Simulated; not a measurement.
# Cr2O6Y2, PBE +U: a self-consistent calculation at fixed positions

Program: an electronic-structure code (development build), plane waves with its own PAW datasets. The cell is a known structure type with other elements put in, at an estimated volume. It was generated, and needn't be a real material.

## Input

Lengths are in Å, energies in eV and positions fractional. Keys for the starting density, mixing and convergence are left out.

```yaml
crystal:
  lattice:
    - [2.73906717, 1.58139886, 4.40933765]
    - [-2.73906717, 1.58139886, 4.40933765]
    - [0.0, -3.16280889, 4.40933765]
  atoms:
    - { symbol: Cr, position: [0.0, 0.0, 0.0], spin: 3.0 }
    - { symbol: Cr, position: [0.5, 0.5, 0.5], spin: 3.0 }
    - { symbol: O, position: [0.7435, 0.7565, 0.25], spin: 0.0 }
    - { symbol: O, position: [0.25, 0.7435, 0.7565], spin: 0.0 }
    - { symbol: O, position: [0.7565, 0.25, 0.7435], spin: 0.0 }
    - { symbol: O, position: [0.2565, 0.2435, 0.75], spin: 0.0 }
    - { symbol: O, position: [0.75, 0.2565, 0.2435], spin: 0.0 }
    - { symbol: O, position: [0.2435, 0.75, 0.2565], spin: 0.0 }
    - { symbol: "Y", position: [0.25, 0.25, 0.25], spin: 0.0 }
    - { symbol: "Y", position: [0.75, 0.75, 0.75], spin: 0.0 }
kpoints:
  mp_grid: { grid: [4, 4, 4], shift: [0.0, 0.0, 0.0] }
magnetization:
  spin_polarized: true
scf:
  occupations: { method: fermi_dirac }
  lower_state_search: full
hamiltonian:
  pseudopotentials: { kind: paw }
  xc: pbe
  hubbard:
    projectors: all-electron-ortho-atomic
    sites:
      - { species: Cr, l: d, u_eff: 4.1 }
      - { species: O, l: p, u_eff: 3.13 }
    v: [{ species: [Cr, O], l: [d, p], v: 0.95, r_cut: 2.314 }]
basis:
  ecutwfc: 420
```

## Result

- Free energy: -17857.1484 eV per cell, -1785.7148 eV per atom (its zero depends on the PAW datasets)
- Energy extrapolated to zero smearing: -17857.1484 eV per cell
- Valence electrons: 86
- k-points at the start of the run: 36 (the crystal's symmetry wasn't imposed)
- Spin: collinear
- Total spin moment of the cell: about 0.0 μB

Electrons near each atom are the smooth valence density's integral over a sphere (radii in Å: Cr 1.40, O 0.95, Y 1.40). The spheres may overlap, only waves up to 11 Å⁻¹ are summed, and the values aren't ionic charges. The spin moments are the program's own, from other spheres that don't overlap.

| Atom | Electrons | Spin moment, μB |
|---|---|---|
| Cr 1 | 14.59 | -2.34 |
| Cr 2 | 14.59 | 2.34 |
| O 3 | 5.78 | 0.00 |
| O 4 | 5.78 | 0.00 |
| O 5 | 5.78 | 0.00 |
| O 6 | 5.78 | 0.00 |
| O 7 | 5.78 | 0.00 |
| O 8 | 5.78 | 0.00 |
| Y 9 | 8.50 | 0.00 |
| Y 10 | 8.50 | 0.00 |

Long-wave Fourier components of the smooth valence density, as the integral over the cell of the density times exp(-iG·r), in electrons:

| h k l | d, Å | Re | Im |
|---|---|---|---|
| 0 1 1 | 3.855 | 18.5 | 0.00 |
| 1 0 1 | 3.855 | 18.5 | 0.00 |
| 1 1 0 | 3.855 | 18.5 | 0.00 |
| 0 1 -1 | 2.739 | 18.1 | 0.00 |
| 1 0 -1 | 2.739 | 18.1 | 0.00 |
| 1 -1 0 | 2.739 | 18.1 | 0.00 |
| 1 1 2 | 2.713 | 17.9 | 0.00 |
| 1 2 1 | 2.713 | 17.9 | 0.00 |
| 2 1 1 | 2.713 | 17.9 | 0.00 |
| 0 1 2 | 2.327 | -1.22 | 0.00 |
| 1 0 2 | 2.327 | 1.22 | 0.00 |
| 1 2 0 | 2.327 | -1.22 | 0.00 |
| 2 1 0 | 2.327 | 1.22 | 0.00 |
| 0 2 1 | 2.327 | 1.22 | 0.00 |

This state isn't known to be the ground state.
